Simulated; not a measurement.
# Li2ZrEuO6, PBE: a self-consistent calculation at fixed positions

Program: an electronic-structure code (development build), plane waves with its own PAW datasets. The cell is a known structure type with other elements put in, at an estimated volume. It was generated, and needn't be a real material.

## Input

Lengths are in Å, energies in eV and positions fractional. Keys for the starting density, mixing and convergence are left out.

```yaml
crystal:
  lattice:
    - [5.17269668, 0.0, 0.0]
    - [-2.58634884, 4.47969325, 0.0]
    - [-2.58634884, 1.49323142, 4.61629194]
  atoms:
    - { symbol: Li, position: [0.29, 0.71, 0.87] }
    - { symbol: Li, position: [0.76, 0.24, 0.28] }
    - { symbol: Zr, position: [0.993, 0.007, 0.979] }
    - { symbol: Eu, position: [0.5, 0.5, 0.5] }
    - { symbol: O, position: [0.126, 0.278, 0.231] }
    - { symbol: O, position: [0.722, 0.617, 0.231] }
    - { symbol: O, position: [0.383, 0.874, 0.231] }
    - { symbol: O, position: [0.228, 0.386, 0.728] }
    - { symbol: O, position: [0.614, 0.114, 0.728] }
    - { symbol: O, position: [0.886, 0.772, 0.728] }
kpoints:
  mp_grid: { grid: [4, 4, 4], shift: [0.0, 0.0, 0.0] }
magnetization:
  spin_polarized: true
scf:
  occupations: { method: fermi_dirac, width: 0.1125 }
hamiltonian:
  pseudopotentials: { kind: paw }
  xc: pbe
basis:
  ecutwfc: 420
```

## Result

- Free energy: -16768.1912 eV per cell, -1676.8191 eV per atom (its zero depends on the PAW datasets)
- Energy extrapolated to zero smearing: -16768.0794 eV per cell
- Valence electrons: 71
- k-points at the start of the run: 14
- Spin: collinear
- Total spin moment of the cell: about 3.1 μB

Electrons near each atom are the smooth valence density's integral over a sphere (radii in Å: Li 1.40, Zr 1.40, Eu 1.40, O 0.95). The spheres may overlap, only waves up to 11 Å⁻¹ are summed, and the values aren't ionic charges. The spin moments are the program's own, from other spheres that don't overlap.

| Atom | Electrons | Spin moment, μB |
|---|---|---|
| Li 1 | 3.45 | 0.00 |
| Li 2 | 3.47 | 0.00 |
| Zr 3 | 10.87 | -0.01 |
| Eu 4 | 16.03 | 4.75 |
| O 5 | 5.72 | -0.30 |
| O 6 | 5.72 | -0.30 |
| O 7 | 5.72 | -0.30 |
| O 8 | 5.75 | -0.27 |
| O 9 | 5.75 | -0.27 |
| O 10 | 5.75 | -0.27 |

Long-wave Fourier components of the smooth valence density, as its integral over the cell times exp(-iG·r), in electrons:

| h k l | d, Å | Re | Im |
|---|---|---|---|
| 0 0 1 | 4.616 | -3.65 | 0.50 |
| 1 0 0 | 4.262 | -5.11 | 0.00 |
| 0 1 0 | 4.262 | -5.11 | 0.00 |
| 1 -1 -1 | 4.262 | -5.11 | 0.00 |
| 0 1 1 | 3.761 | 18.1 | 4.15 |
| 1 0 -1 | 3.761 | 18.1 | -4.15 |
| 1 -1 0 | 3.761 | 18.1 | 4.15 |
| 1 0 1 | 2.739 | 13.4 | 0.06 |
| 1 -1 -2 | 2.739 | 13.4 | -0.06 |
| 0 1 -1 | 2.739 | 13.4 | -0.06 |
| 1 1 0 | 2.586 | 5.12 | 0.31 |
| 2 -1 -1 | 2.586 | 5.12 | -0.31 |
| 1 -2 -1 | 2.586 | 5.12 | 0.31 |
| 0 1 2 | 2.356 | -3.87 | 1.83 |

This state isn't known to be the ground state.
